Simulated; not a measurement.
# PbBa3O, PBE: a self-consistent calculation at fixed positions

Program: an electronic-structure code (development build), plane waves with its own PAW datasets. The cell is disordered. It was generated, and needn't be a real material.

## Input

Lengths are in Å, energies in eV and positions fractional. Keys for the starting density, mixing and convergence are left out.

```yaml
crystal:
  lattice:
    - [4.252873, 3.380015, -0.507839]
    - [-1.908987, 4.668293, -0.419361]
    - [0.001289, 0.219084, 6.171849]
  atoms:
    - { symbol: Pb, position: [0.249604, 0.886163, 0.545651] }
    - { symbol: Ba, position: [0.166936, 0.422752, 0.863107] }
    - { symbol: Ba, position: [0.672523, 0.300201, 0.497833] }
    - { symbol: Ba, position: [0.583554, 0.807043, 0.090275] }
    - { symbol: O, position: [0.060612, 0.053154, 0.14329] }
kpoints:
  mp_grid: { grid: [4, 4, 3], shift: [0.0, 0.0, 0.0] }
magnetization:
  spin_polarized: false
scf:
  occupations: { method: fermi_dirac }
  lower_state_search: "off"
hamiltonian:
  pseudopotentials: { kind: paw }
  xc: pbe
basis:
  ecutwfc: 420
```

## Result

- Free energy: -30322.0448 eV per cell, -6064.4090 eV per atom (its zero depends on the PAW datasets)
- Energy extrapolated to zero smearing: -30321.9769 eV per cell
- Valence electrons: 50
- k-points at the start of the run: 26
- Spin: not polarised

Electrons near each atom are the smooth valence density's integral over a sphere (radii in Å: Pb 1.40, Ba 1.40, O 0.95). The spheres may overlap, only waves up to 11 Å⁻¹ are summed, and the values aren't ionic charges.

| Atom | Electrons |
|---|---|
| Pb 1 | 12.20 |
| Ba 2 | 7.46 |
| Ba 3 | 7.46 |
| Ba 4 | 7.42 |
| O 5 | 5.43 |

Long-wave Fourier components of the smooth valence density, as its integral over the cell times exp(-iG·r), in electrons:

| h k l | d, Å | Re | Im |
|---|---|---|---|
| 0 0 1 | 6.157 | -4.27 | 0.48 |
| 1 0 0 | 5.221 | -0.30 | -9.88 |
| 0 1 0 | 4.848 | 8.15 | 2.22 |
| 1 1 0 | 4.192 | 7.19 | -10.6 |
| 1 0 -1 | 4.103 | -2.79 | 2.07 |
| 1 0 1 | 3.871 | 9.12 | 3.27 |
| 0 1 -1 | 3.869 | -4.67 | 6.11 |
| 0 1 1 | 3.752 | -2.49 | -5.92 |
| 1 1 -1 | 3.592 | -9.05 | 5.13 |
| 1 1 1 | 3.351 | -15.5 | 0.31 |
| 1 -1 0 | 3.138 | -2.47 | -1.29 |
| 0 0 2 | 3.079 | 10.1 | -8.33 |
| 1 -1 -1 | 2.813 | 8.75 | 16.3 |
| 1 -1 1 | 2.779 | 10.0 | 6.35 |

This state isn't known to be the ground state.
